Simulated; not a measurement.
# Cl7Mg2RbCs2, PBEsol: a self-consistent calculation at fixed positions

Program: an electronic-structure code (development build), plane waves with its own PAW datasets. The cell is a crystal's, with a point defect. It was generated, and needn't be a real material.

## Input

Lengths are in Å, energies in eV and positions fractional. Keys for the starting density, mixing and convergence are left out.

```yaml
crystal:
  lattice:
    - [-0.022438, 5.193285, -0.004913]
    - [5.190807, -0.022438, -0.010682]
    - [2.612001, 2.598217, -13.549139]
  atoms:
    - { symbol: Cl, position: [0.553524, 0.449553, 0.999166] }
    - { symbol: Cl, position: [0.617709, 0.140719, 0.781419] }
    - { symbol: Cl, position: [0.095283, 0.641684, 0.818063] }
    - { symbol: Cl, position: [0.418185, 0.947445, 0.208766] }
    - { symbol: Cl, position: [0.85956, 0.364606, 0.210871] }
    - { symbol: Mg, position: [0.36945, 0.407088, 0.20756] }
    - { symbol: Mg, position: [0.58294, 0.534686, 0.818375] }
    - { symbol: Rb, position: [0.207618, 0.168345, 0.624813] }
    - { symbol: Cs, position: [0.718529, 0.802294, 0.398387] }
    - { symbol: Cl, position: [0.337407, 0.289766, 0.397476] }
    - { symbol: Cl, position: [0.692973, 0.754065, 0.628345] }
    - { symbol: Cs, position: [0.09643, 0.979704, 0.974999] }
kpoints:
  mp_grid: { grid: [4, 4, 2], shift: [0.0, 0.0, 0.5] }
magnetization:
  spin_polarized: false
scf:
  occupations: { method: cold, width: 0.137 }
  lower_state_search: "off"
hamiltonian:
  pseudopotentials: { kind: paw }
  xc: pbesol
basis:
  ecutwfc: 420
```

## Result

- Free energy: -25660.2716 eV per cell, -2138.3560 eV per atom (its zero depends on the PAW datasets)
- Energy extrapolated to zero smearing: -25660.2716 eV per cell
- Valence electrons: 96
- k-points at the start of the run: 16
- Spin: not polarised

Electrons near each atom are the smooth valence density's integral over a sphere (radii in Å: Cl 1.28, Mg 1.40, Rb 1.40, Cs 1.40). The spheres may overlap, only waves up to 11 Å⁻¹ are summed, and the values aren't ionic charges.

| Atom | Electrons |
|---|---|
| Cl 1 | 6.21 |
| Cl 2 | 6.27 |
| Cl 3 | 6.23 |
| Cl 4 | 6.22 |
| Cl 5 | 6.21 |
| Mg 6 | 8.77 |
| Mg 7 | 9.02 |
| Rb 8 | 7.45 |
| Cs 9 | 6.70 |
| Cl 10 | 6.22 |
| Cl 11 | 6.21 |
| Cs 12 | 6.69 |

Long-wave Fourier components of the smooth valence density, as its integral over the cell times exp(-iG·r), in electrons:

| h k l | d, Å | Re | Im |
|---|---|---|---|
| 0 0 1 | 13.541 | 6.29 | 2.33 |
| 0 0 2 | 6.771 | -17.9 | 4.58 |
| 1 0 1 | 5.102 | -8.09 | 1.69 |
| 0 1 1 | 5.102 | -16.2 | -0.19 |
| 1 0 0 | 5.098 | -18.6 | -1.24 |
| 0 1 0 | 5.094 | -9.12 | -6.19 |
| 0 0 3 | 4.514 | -6.74 | 5.55 |
| 0 1 2 | 4.508 | 2.74 | -1.24 |
| 1 0 2 | 4.505 | 4.14 | -3.49 |
| 1 0 -1 | 4.498 | 6.10 | -4.14 |
| 0 1 -1 | 4.492 | 0.35 | -1.74 |
| 0 1 3 | 3.755 | 15.8 | 0.90 |
| 1 0 3 | 3.752 | 14.5 | 3.04 |
| 1 0 -2 | 3.745 | 13.2 | 1.24 |

This state isn't known to be the ground state.
